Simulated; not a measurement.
# Cl2F10, PBE: a self-consistent calculation at fixed positions

Program: an electronic-structure code (development build), plane waves with its own PAW datasets. The cell is a known structure type with other elements put in, then strained and with its atoms displaced. It was generated, and needn't be a real material.

## Input

Lengths are in Å, energies in eV and positions fractional. Keys for the starting density, mixing and convergence are left out.

```yaml
crystal:
  lattice:
    - [4.691404, 3.81799, 0.003577]
    - [4.769968, -3.910512, 0.026383]
    - [0.697042, 0.00806, -5.233955]
  atoms:
    - { symbol: Cl, position: [0.250386, 0.257912, 0.365965] }
    - { symbol: Cl, position: [0.760707, 0.783635, 0.58264] }
    - { symbol: F, position: [0.810316, 0.382708, 0.179467] }
    - { symbol: F, position: [0.593466, 0.186209, 0.855574] }
    - { symbol: F, position: [0.225861, 0.607995, 0.836047] }
    - { symbol: F, position: [0.439056, 0.825594, 0.137464] }
    - { symbol: F, position: [0.133374, 0.098458, 0.178919] }
    - { symbol: F, position: [0.87331, 0.874445, 0.813649] }
    - { symbol: F, position: [0.878106, 0.221759, 0.071586] }
    - { symbol: F, position: [0.771579, 0.105033, 0.936553] }
    - { symbol: F, position: [0.078528, 0.801319, 0.943089] }
    - { symbol: F, position: [0.214653, 0.886382, 0.079194] }
kpoints:
  mp_grid: { grid: [3, 3, 4], shift: [0.0, 0.0, 0.0] }
magnetization:
  spin_polarized: false
scf:
  occupations: { method: fermi_dirac }
  lower_state_search: "off"
hamiltonian:
  pseudopotentials: { kind: paw }
  xc: pbe
basis:
  ecutwfc: 420
```

## Result

- Free energy: -10184.9046 eV per cell, -848.7420 eV per atom (its zero depends on the PAW datasets)
- Energy extrapolated to zero smearing: -10184.8355 eV per cell
- Valence electrons: 84
- k-points at the start of the run: 19
- Spin: not polarised

Electrons near each atom are the smooth valence density's integral over a sphere (radii in Å: Cl 1.28, F 0.96). The spheres may overlap, only waves up to 11 Å⁻¹ are summed, and the values aren't ionic charges.

| Atom | Electrons |
|---|---|
| Cl 1 | 6.26 |
| Cl 2 | 6.47 |
| F 3 | 7.29 |
| F 4 | 7.17 |
| F 5 | 6.70 |
| F 6 | 6.79 |
| F 7 | 6.93 |
| F 8 | 7.02 |
| F 9 | 7.74 |
| F 10 | 7.66 |
| F 11 | 7.19 |
| F 12 | 7.27 |

Long-wave Fourier components of the smooth valence density, as its integral over the cell times exp(-iG·r), in electrons:

| h k l | d, Å | Re | Im |
|---|---|---|---|
| 0 1 0 | 6.025 | 19.3 | 0.56 |
| 1 0 0 | 5.905 | 13.5 | 1.75 |
| 0 0 1 | 5.236 | 33.5 | -2.45 |
| 1 1 0 | 4.691 | 14.8 | 2.46 |
| 0 1 1 | 4.115 | 0.06 | -0.60 |
| 1 0 1 | 4.096 | -1.94 | -0.77 |
| 1 -1 0 | 3.864 | -8.31 | 0.95 |
| 0 1 -1 | 3.807 | 24.5 | 0.22 |
| 1 0 -1 | 3.761 | 17.6 | 0.77 |
| 1 1 1 | 3.742 | -9.66 | 1.28 |
| 1 1 -1 | 3.289 | 56.8 | -1.14 |
| 1 -1 1 | 3.117 | -20.4 | 0.56 |
| 1 -1 -1 | 3.100 | -16.7 | -1.28 |
| 0 2 0 | 3.013 | -16.8 | 3.97 |

This state isn't known to be the ground state.
